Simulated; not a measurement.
# CuPt3, HSE06: a self-consistent calculation at fixed positions

Program: an electronic-structure code (development build), plane waves with its own PAW datasets. The cell is a known structure type with other elements put in, at an estimated volume. It was generated, and needn't be a real material.

## Input

Lengths are in Å, energies in eV and positions fractional. Keys for the starting density, mixing and convergence are left out.

```yaml
crystal:
  lattice:
    - [3.750149, 0.0, 0.0]
    - [0.0, 3.750149, 0.0]
    - [0.0, 0.0, 3.750149]
  atoms:
    - { symbol: Cu, position: [0.0, 0.0, 0.0], spin: 1.0 }
    - { symbol: Pt, position: [0.0, 0.5, 0.5], spin: 0.0 }
    - { symbol: Pt, position: [0.5, 0.0, 0.5], spin: 0.0 }
    - { symbol: Pt, position: [0.5, 0.5, 0.0], spin: 0.0 }
kpoints:
  mp_grid: { grid: [3, 3, 3], shift: [0, 0, 0] }
magnetization:
  spin_polarized: true
scf:
  occupations: { method: fermi_dirac }
hamiltonian:
  pseudopotentials: { kind: paw }
  xc: hse06
basis:
  ecutwfc: 420
```

## Result

The hybrid ran on the mesh above. Its free energy and density were then corrected to a 5×5×5 mesh, by adding the change that a PBE run showed between the two meshes.

- Free energy: -44199.9469 eV per cell, -11049.9867 eV per atom (its zero depends on the PAW datasets)
- Valence electrons: 73
- k-points at the start of the run: 4
- Spin: collinear, with every site's spin moment under 0.01 μB

Electrons near each atom are the smooth valence density's integral over a sphere (radii in Å: Cu 1.40, Pt 1.40). The spheres may overlap, only waves up to 11 Å⁻¹ are summed, and the values aren't ionic charges.

| Atom | Electrons |
|---|---|
| Cu 1 | 19.06 |
| Pt 2 | 17.37 |
| Pt 3 | 17.37 |
| Pt 4 | 17.37 |

Long-wave Fourier components of the smooth valence density, as its integral over the cell times exp(-iG·r), in electrons:

| h k l | d, Å | Re | Im |
|---|---|---|---|
| 0 0 1 | 3.750 | 3.05 | 0.00 |
| 0 1 0 | 3.750 | 3.05 | 0.00 |
| 1 0 0 | 3.750 | 3.05 | 0.00 |
| 0 1 1 | 2.652 | 4.20 | 0.00 |
| 0 1 -1 | 2.652 | 4.20 | 0.00 |
| 1 0 1 | 2.652 | 4.20 | 0.00 |
| 1 0 -1 | 2.652 | 4.20 | 0.00 |
| 1 1 0 | 2.652 | 4.20 | 0.00 |
| 1 -1 0 | 2.652 | 4.20 | 0.00 |
| 1 1 1 | 2.165 | 33.9 | 0.00 |
| 1 1 -1 | 2.165 | 33.9 | 0.00 |
| 1 -1 1 | 2.165 | 33.9 | 0.00 |
| 1 -1 -1 | 2.165 | 33.9 | 0.00 |
| 0 0 2 | 1.875 | 27.8 | 0.00 |

This state isn't known to be the ground state.
